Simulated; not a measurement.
# PdF6Rb2Ru4Pr2, r2SCAN: a self-consistent calculation at fixed positions

Program: an electronic-structure code (development build), plane waves with its own PAW datasets. The cell is a stack of two films. It was generated, and needn't be a real material.

## Input

Lengths are in Å, energies in eV and positions fractional. Keys for the starting density, mixing and convergence are left out.

```yaml
crystal:
  lattice:
    - [5.955725, -0.050563, -0.134419]
    - [3.021651, -4.755578, -0.122533]
    - [-0.241019, 0.114543, 10.544808]
  atoms:
    - { symbol: Pd, position: [0.44321, 0.573909, 0.277382] }
    - { symbol: F, position: [0.719722, 0.444883, 0.387922] }
    - { symbol: F, position: [0.298663, 0.874257, 0.392714] }
    - { symbol: F, position: [0.170339, 0.731101, 0.162623] }
    - { symbol: F, position: [0.580045, 0.312297, 0.158327] }
    - { symbol: F, position: [0.593295, 0.714642, 0.159795] }
    - { symbol: F, position: [0.321003, 0.424648, 0.383041] }
    - { symbol: Rb, position: [0.784753, 0.915724, 0.403073] }
    - { symbol: Rb, position: [0.107965, 0.246296, 0.138281] }
    - { symbol: Ru, position: [0.377029, 0.614561, 0.893381] }
    - { symbol: Ru, position: [0.882796, 0.583738, 0.888227] }
    - { symbol: Ru, position: [0.381489, 0.104431, 0.9057] }
    - { symbol: Ru, position: [0.205462, 0.431376, 0.711715] }
    - { symbol: Pr, position: [0.575561, 0.75766, 0.666128] }
    - { symbol: Pr, position: [0.878756, 0.098307, 0.75465] }
kpoints:
  mp_grid: { grid: [4, 4, 2], shift: [0.5, 0.5, 0.0] }
magnetization:
  spin_polarized: false
scf:
  occupations: { method: fermi_dirac }
  lower_state_search: standard
hamiltonian:
  pseudopotentials: { kind: paw }
  xc: r2scan
basis:
  ecutwfc: 500
```

## Result

- Free energy: -55852.9112 eV per cell, -3723.5274 eV per atom (its zero depends on the PAW datasets)
- Energy extrapolated to zero smearing: -55852.5230 eV per cell
- Valence electrons: 168
- k-points at the start of the run: 16
- Spin: not polarised

Electrons near each atom are the smooth valence density's integral over a sphere (radii in Å: Pd 1.40, F 0.96, Rb 1.40, Ru 1.40, Pr 1.40). The spheres may overlap, only waves up to 11 Å⁻¹ are summed, and the values aren't ionic charges.

| Atom | Electrons |
|---|---|
| Pd 1 | 19.36 |
| F 2 | 6.82 |
| F 3 | 6.78 |
| F 4 | 6.80 |
| F 5 | 6.84 |
| F 6 | 6.71 |
| F 7 | 6.79 |
| Rb 8 | 7.48 |
| Rb 9 | 7.53 |
| Ru 10 | 14.91 |
| Ru 11 | 15.08 |
| Ru 12 | 15.00 |
| Ru 13 | 15.06 |
| Pr 14 | 10.51 |
| Pr 15 | 10.42 |

Long-wave Fourier components of the smooth valence density, as its integral over the cell times exp(-iG·r), in electrons:

| h k l | d, Å | Re | Im |
|---|---|---|---|
| 0 0 1 | 10.535 | 18.1 | 6.27 |
| 0 0 2 | 5.267 | -34.5 | 31.5 |
| 1 1 0 | 5.075 | 5.87 | -3.58 |
| 1 0 0 | 4.998 | -28.6 | -19.0 |
| 0 1 0 | 4.729 | -34.0 | 15.0 |
| 1 1 -1 | 4.665 | -4.04 | 27.4 |
| 1 0 -1 | 4.562 | -0.04 | -25.3 |
| 1 1 1 | 4.485 | -14.7 | -34.9 |
| 1 0 1 | 4.471 | 0.04 | 9.39 |
| 0 1 -1 | 4.350 | -9.94 | -8.73 |
| 0 1 1 | 4.279 | 2.49 | 4.91 |
| 1 1 -2 | 3.750 | -15.3 | -6.11 |
| 1 0 -2 | 3.674 | 0.50 | 13.8 |
| 1 0 2 | 3.579 | 9.58 | -3.50 |

This state isn't known to be the ground state.
